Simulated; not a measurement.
# MnBa2TeO6, r2SCAN: a self-consistent calculation at fixed positions

Program: an electronic-structure code (development build), plane waves with its own PAW datasets. The cell is a slab in vacuum. It was generated, and needn't be a real material.

## Input

Lengths are in Å, energies in eV and positions fractional. Keys for the starting density, mixing and convergence are left out.

```yaml
crystal:
  lattice:
    - [5.666693, 0.0, 0.0]
    - [2.865163, 4.976718, 0.0]
    - [0.0, 0.0, 20.65131842]
  atoms:
    - { symbol: Mn, position: [0.06415, 0.03122, 0.411596] }
    - { symbol: Ba, position: [0.362196, 0.37973, 0.47621704] }
    - { symbol: Ba, position: [0.060609, 0.04956, 0.58721059] }
    - { symbol: Te, position: [0.691962, 0.742709, 0.5361427] }
    - { symbol: O, position: [0.853875, 0.864136, 0.47798262] }
    - { symbol: O, position: [0.525452, 0.032678, 0.58551546] }
    - { symbol: O, position: [0.017861, 0.543781, 0.588404] }
    - { symbol: O, position: [0.851394, 0.400038, 0.48370917] }
    - { symbol: O, position: [0.54484, 0.550505, 0.58770802] }
    - { symbol: O, position: [0.357405, 0.884358, 0.48402585] }
kpoints:
  mp_grid: { grid: [4, 4, 1], shift: [0.5, 0.0, 0.0] }
magnetization:
  spin_polarized: false
scf:
  occupations: { method: fermi_dirac }
  lower_state_search: "off"
hamiltonian:
  pseudopotentials: { kind: paw }
  xc: r2scan
efield:
  axis: 3
  dipole_correction: true
basis:
  ecutwfc: 500
```

## Result

- Free energy: -26235.0399 eV per cell, -2623.5040 eV per atom (its zero depends on the PAW datasets)
- Energy extrapolated to zero smearing: -26234.9016 eV per cell
- Valence electrons: 87
- k-points at the start of the run: 8
- Spin: not polarised

Electrons near each atom are the smooth valence density's integral over a sphere (radii in Å: Mn 1.40, Ba 1.40, Te 1.40, O 0.95). The spheres may overlap, only waves up to 11 Å⁻¹ are summed, and the values aren't ionic charges.

| Atom | Electrons |
|---|---|
| Mn 1 | 13.90 |
| Ba 2 | 7.37 |
| Ba 3 | 7.39 |
| Te 4 | 15.56 |
| O 5 | 5.78 |
| O 6 | 5.83 |
| O 7 | 5.65 |
| O 8 | 5.66 |
| O 9 | 5.61 |
| O 10 | 5.75 |

Long-wave Fourier components of the smooth valence density, as the integral over the cell of the density times exp(-iG·r), in electrons:

| h k l | d, Å | Re | Im |
|---|---|---|---|
| 0 0 1 | 20.651 | -79.0 | 6.77 |
| 0 0 2 | 10.326 | 58.0 | -11.0 |
| 0 0 3 | 6.884 | -31.2 | 11.2 |
| 0 0 4 | 5.163 | 6.91 | -7.58 |
| 0 1 0 | 4.977 | 11.4 | 10.4 |
| 1 1 0 | 4.938 | -2.97 | -14.6 |
| 1 0 0 | 4.911 | 6.98 | 5.82 |
| 0 1 1 | 4.838 | -13.6 | -16.5 |
| 0 1 -1 | 4.838 | -5.26 | -4.05 |
| 1 1 1 | 4.803 | 3.41 | 4.56 |
| 1 1 -1 | 4.803 | 4.73 | 21.2 |
| 1 0 1 | 4.778 | -10.2 | -13.1 |
| 1 0 -1 | 4.778 | -0.27 | 0.42 |
| 0 1 2 | 4.483 | 11.9 | 20.5 |

This state isn't known to be the ground state. Spin polarisation was switched off, and a magnetic state may lie much lower.
